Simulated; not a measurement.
# KF3Mn, HSE06: a self-consistent calculation at fixed positions

Program: an electronic-structure code (development build), plane waves with its own PAW datasets. The cell is a known structure type with other elements put in, at an estimated volume. It was generated, and needn't be a real material.

## Input

Lengths are in Å, energies in eV and positions fractional. Keys for the starting density, mixing and convergence are left out.

```yaml
crystal:
  lattice:
    - [4.070717, 0.0, 0.0]
    - [0.0, 4.070717, 0.0]
    - [0.0, 0.0, 4.070717]
  atoms:
    - { symbol: K, position: [0.0, 0.0, 0.0] }
    - { symbol: F, position: [0.0, 0.5, 0.5] }
    - { symbol: F, position: [0.5, 0.0, 0.5] }
    - { symbol: F, position: [0.5, 0.5, 0.0] }
    - { symbol: Mn, position: [0.5, 0.5, 0.5], spin: 4.5 }
kpoints:
  mp_grid: { grid: [3, 3, 3], shift: [0, 0, 0] }
magnetization:
  spin_polarized: true
scf:
  occupations: { method: fermi_dirac }
hamiltonian:
  pseudopotentials: { kind: paw }
  xc: hse06
basis:
  ecutwfc: 420
```

## Result

The hybrid ran on the mesh above. Its free energy and density were then corrected to a 5×5×5 mesh, by adding the change that a PBE run showed between the two meshes.

- Free energy: -7866.9543 eV per cell, -1573.3909 eV per atom (its zero depends on the PAW datasets)
- Valence electrons: 45
- k-points at the start of the run: 4
- Spin: collinear
- Total spin moment of the cell: about 5.0 μB

Electrons near each atom are the smooth valence density's integral over a sphere (radii in Å: K 1.40, F 0.96, Mn 1.40). The spheres may overlap, only waves up to 11 Å⁻¹ are summed, and the values aren't ionic charges. The spin moments are the program's own, from other spheres that don't overlap.

| Atom | Electrons | Spin moment, μB |
|---|---|---|
| K 1 | 7.83 | 0.00 |
| F 2 | 6.79 | 0.07 |
| F 3 | 6.79 | 0.07 |
| F 4 | 6.79 | 0.07 |
| Mn 5 | 14.52 | 4.19 |

Long-wave Fourier components of the smooth valence density, as its integral over the cell times exp(-iG·r), in electrons:

| h k l | d, Å | Re | Im |
|---|---|---|---|
| 0 0 1 | 4.071 | -11.8 | 0.00 |
| 0 1 0 | 4.071 | -11.8 | 0.00 |
| 1 0 0 | 4.071 | -11.8 | 0.00 |
| 0 1 1 | 2.878 | 9.54 | 0.00 |
| 0 1 -1 | 2.878 | 9.54 | 0.00 |
| 1 0 1 | 2.878 | 9.54 | 0.00 |
| 1 0 -1 | 2.878 | 9.54 | 0.00 |
| 1 1 0 | 2.878 | 9.54 | 0.00 |
| 1 -1 0 | 2.878 | 9.54 | 0.00 |
| 1 1 1 | 2.350 | 9.13 | 0.00 |
| 1 1 -1 | 2.350 | 9.13 | 0.00 |
| 1 -1 1 | 2.350 | 9.13 | 0.00 |
| 1 -1 -1 | 2.350 | 9.13 | 0.00 |
| 0 0 2 | 2.035 | 23.2 | 0.00 |

This state isn't known to be the ground state.
